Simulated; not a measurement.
# Ag5Ca2CeS6, PBE: a self-consistent calculation at fixed positions

Program: an electronic-structure code (development build), plane waves with its own PAW datasets. The cell is a known structure type with other elements put in, then strained and with its atoms displaced. It was generated, and needn't be a real material.

## Input

Lengths are in Å, energies in eV and positions fractional. Keys for the starting density, mixing and convergence are left out.

```yaml
crystal:
  lattice:
    - [8.0e-05, 4.132283, -6.2e-05]
    - [6.795297, -2.066009, 5.6e-05]
    - [0.918671, 0.000182, -10.919407]
  atoms:
    - { symbol: Ag, position: [0.00204, 0.03144, 0.743926] }
    - { symbol: Ag, position: [0.988167, 0.969826, 0.246702] }
    - { symbol: Ag, position: [0.97253, 0.021082, 0.002627] }
    - { symbol: Ca, position: [0.266711, 0.494622, 0.293787] }
    - { symbol: Ca, position: [0.758486, 0.508526, 0.712652] }
    - { symbol: Ce, position: [0.487346, 0.996416, 0.492737] }
    - { symbol: S, position: [0.146144, 0.31149, 0.906803] }
    - { symbol: S, position: [0.817811, 0.669264, 0.100393] }
    - { symbol: S, position: [0.140963, 0.269721, 0.547356] }
    - { symbol: S, position: [0.870451, 0.744857, 0.444395] }
    - { symbol: Ag, position: [0.33576, 0.693972, 0.975335] }
    - { symbol: Ag, position: [0.632301, 0.28949, 0.03477] }
    - { symbol: S, position: [0.406503, 0.825998, 0.741976] }
    - { symbol: S, position: [0.587513, 0.17796, 0.246491] }
kpoints:
  mp_grid: { grid: [5, 3, 2], shift: [0.0, 0.5, 0.5] }
magnetization:
  spin_polarized: false
scf:
  occupations: { method: fermi_dirac }
  lower_state_search: "off"
hamiltonian:
  pseudopotentials: { kind: paw }
  xc: pbe
basis:
  ecutwfc: 420
```

## Result

- Free energy: -53586.7026 eV per cell, -3827.6216 eV per atom (its zero depends on the PAW datasets)
- Energy extrapolated to zero smearing: -53586.5359 eV per cell
- Valence electrons: 163
- k-points at the start of the run: 15
- Spin: not polarised

Electrons near each atom are the smooth valence density's integral over a sphere (radii in Å: Ag 1.40, Ca 1.40, Ce 1.40, S 1.32). The spheres may overlap, only waves up to 11 Å⁻¹ are summed, and the values aren't ionic charges.

| Atom | Electrons |
|---|---|
| Ag 1 | 18.12 |
| Ag 2 | 18.16 |
| Ag 3 | 18.35 |
| Ca 4 | 8.28 |
| Ca 5 | 8.26 |
| Ce 6 | 9.35 |
| S 7 | 5.59 |
| S 8 | 5.40 |
| S 9 | 5.33 |
| S 10 | 5.39 |
| Ag 11 | 18.09 |
| Ag 12 | 18.22 |
| S 13 | 5.39 |
| S 14 | 5.46 |

Long-wave Fourier components of the smooth valence density, as its integral over the cell times exp(-iG·r), in electrons:

| h k l | d, Å | Re | Im |
|---|---|---|---|
| 0 0 1 | 10.919 | 36.7 | -2.36 |
| 0 1 0 | 6.771 | 33.1 | -2.86 |
| 0 1 1 | 5.984 | -1.97 | -3.59 |
| 0 1 -1 | 5.550 | -0.02 | -2.70 |
| 0 0 2 | 5.460 | 10.6 | -3.55 |
| 0 1 2 | 4.436 | -17.7 | -3.98 |
| 0 1 -2 | 4.086 | -1.00 | -0.45 |
| 1 0 0 | 3.952 | 22.1 | 1.26 |
| 1 -1 0 | 3.952 | 23.2 | 4.27 |
| 1 0 1 | 3.746 | 4.10 | 4.33 |
| 1 -1 -1 | 3.746 | 6.13 | 4.85 |
| 1 -1 1 | 3.688 | -3.64 | 2.48 |
| 1 0 -1 | 3.688 | -0.18 | -0.26 |
| 0 0 3 | 3.640 | 36.3 | -4.45 |

This state isn't known to be the ground state.
